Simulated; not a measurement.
# Hf7O16, PBE +U: a self-consistent calculation at fixed positions

Program: an electronic-structure code (development build), plane waves with its own PAW datasets. The cell is a crystal's, with a point defect. It was generated, and needn't be a real material.

## Input

Lengths are in Å, energies in eV and positions fractional. Keys for the starting density, mixing and convergence are left out.

```yaml
crystal:
  lattice:
    - [0.0, 5.1158219, 5.1158219]
    - [5.1158219, 0.0, 5.1158219]
    - [5.1158219, 5.1158219, 0.0]
  atoms:
    - { symbol: Hf, position: [0.0, 0.0, 0.5] }
    - { symbol: Hf, position: [0.0, 0.5, 0.0] }
    - { symbol: Hf, position: [0.0, 0.5, 0.5] }
    - { symbol: Hf, position: [0.5, 0.0, 0.0] }
    - { symbol: Hf, position: [0.5, 0.0, 0.5] }
    - { symbol: Hf, position: [0.5, 0.5, 0.0] }
    - { symbol: Hf, position: [0.5, 0.5, 0.5] }
    - { symbol: O, position: [0.125913375, 0.125913375, 0.125913375] }
    - { symbol: O, position: [0.125913375, 0.125913375, 0.622259874] }
    - { symbol: O, position: [0.125913375, 0.622259874, 0.125913375] }
    - { symbol: O, position: [0.125, 0.625, 0.625] }
    - { symbol: O, position: [0.622259874, 0.125913375, 0.125913375] }
    - { symbol: O, position: [0.625, 0.125, 0.625] }
    - { symbol: O, position: [0.625, 0.625, 0.125] }
    - { symbol: O, position: [0.625, 0.625, 0.625] }
    - { symbol: O, position: [0.375, 0.375, 0.375] }
    - { symbol: O, position: [0.375, 0.375, 0.875] }
    - { symbol: O, position: [0.375, 0.875, 0.375] }
    - { symbol: O, position: [0.377740126, 0.874086625, 0.874086625] }
    - { symbol: O, position: [0.875, 0.375, 0.375] }
    - { symbol: O, position: [0.874086625, 0.377740126, 0.874086625] }
    - { symbol: O, position: [0.874086625, 0.874086625, 0.377740126] }
    - { symbol: O, position: [0.874086625, 0.874086625, 0.874086625] }
kpoints:
  mp_grid: { grid: [3, 3, 3], shift: [0.0, 0.0, 0.0] }
magnetization:
  spin_polarized: true
  initial_magnetization: 4.0
scf:
  occupations: { method: fermi_dirac }
hamiltonian:
  pseudopotentials: { kind: paw }
  xc: pbe
  hubbard:
    projectors: all-electron-ortho-atomic
    sites: [{ species: O, l: p, u_eff: 7.86 }]
basis:
  ecutwfc: 420
```

## Result

- Free energy: -119105.3049 eV per cell, -5178.4915 eV per atom (its zero depends on the PAW datasets)
- Energy extrapolated to zero smearing: -119105.3049 eV per cell
- Valence electrons: 278
- k-points at the start of the run: 14 (the crystal's symmetry wasn't imposed)
- Spin: collinear

Electrons near each atom are the smooth valence density's integral over a sphere (radii in Å: Hf 1.40, O 0.95). The spheres may overlap, only waves up to 11 Å⁻¹ are summed, and the values aren't ionic charges. The spin moments are the program's own, from other spheres that don't overlap.

| Atom | Electrons | Spin moment, μB |
|---|---|---|
| Hf 1 | 23.88 | -0.01 |
| Hf 2 | 23.88 | -0.01 |
| Hf 3 | 23.88 | -0.01 |
| Hf 4 | 23.88 | -0.01 |
| Hf 5 | 23.88 | -0.01 |
| Hf 6 | 23.88 | -0.01 |
| Hf 7 | 23.85 | 0.00 |
| O 8 | 5.58 | 0.82 |
| O 9 | 5.58 | 0.82 |
| O 10 | 5.58 | 0.82 |
| O 11 | 5.90 | 0.00 |
| O 12 | 5.58 | 0.82 |
| O 13 | 5.90 | 0.00 |
| O 14 | 5.90 | 0.00 |
| O 15 | 5.90 | 0.00 |
| O 16 | 5.90 | 0.04 |
| O 17 | 5.90 | 0.04 |
| O 18 | 5.90 | 0.04 |
| O 19 | 5.80 | 0.08 |
| O 20 | 5.90 | 0.04 |
| O 21 | 5.80 | 0.08 |
| O 22 | 5.80 | 0.08 |
| O 23 | 5.80 | 0.08 |

Long-wave Fourier components of the smooth valence density, as its integral over the cell times exp(-iG·r), in electrons:

| h k l | d, Å | Re | Im |
|---|---|---|---|
| 0 0 1 | 5.907 | -23.0 | 0.43 |
| 0 1 0 | 5.907 | -23.0 | 0.43 |
| 1 0 0 | 5.907 | -23.0 | 0.43 |
| 1 1 1 | 5.907 | -23.0 | -0.43 |
| 0 1 1 | 5.116 | -22.2 | 0.00 |
| 1 0 1 | 5.116 | -22.2 | 0.00 |
| 1 1 0 | 5.116 | -22.2 | 0.00 |
| 0 1 -1 | 3.617 | -19.2 | 0.00 |
| 1 0 -1 | 3.617 | -19.2 | 0.00 |
| 1 1 2 | 3.617 | -19.2 | 0.00 |
| 1 2 1 | 3.617 | -19.2 | 0.00 |
| 1 -1 0 | 3.617 | -19.2 | 0.00 |
| 2 1 1 | 3.617 | -19.2 | 0.00 |
| 0 1 2 | 3.085 | -17.3 | 0.21 |

This state isn't known to be the ground state.
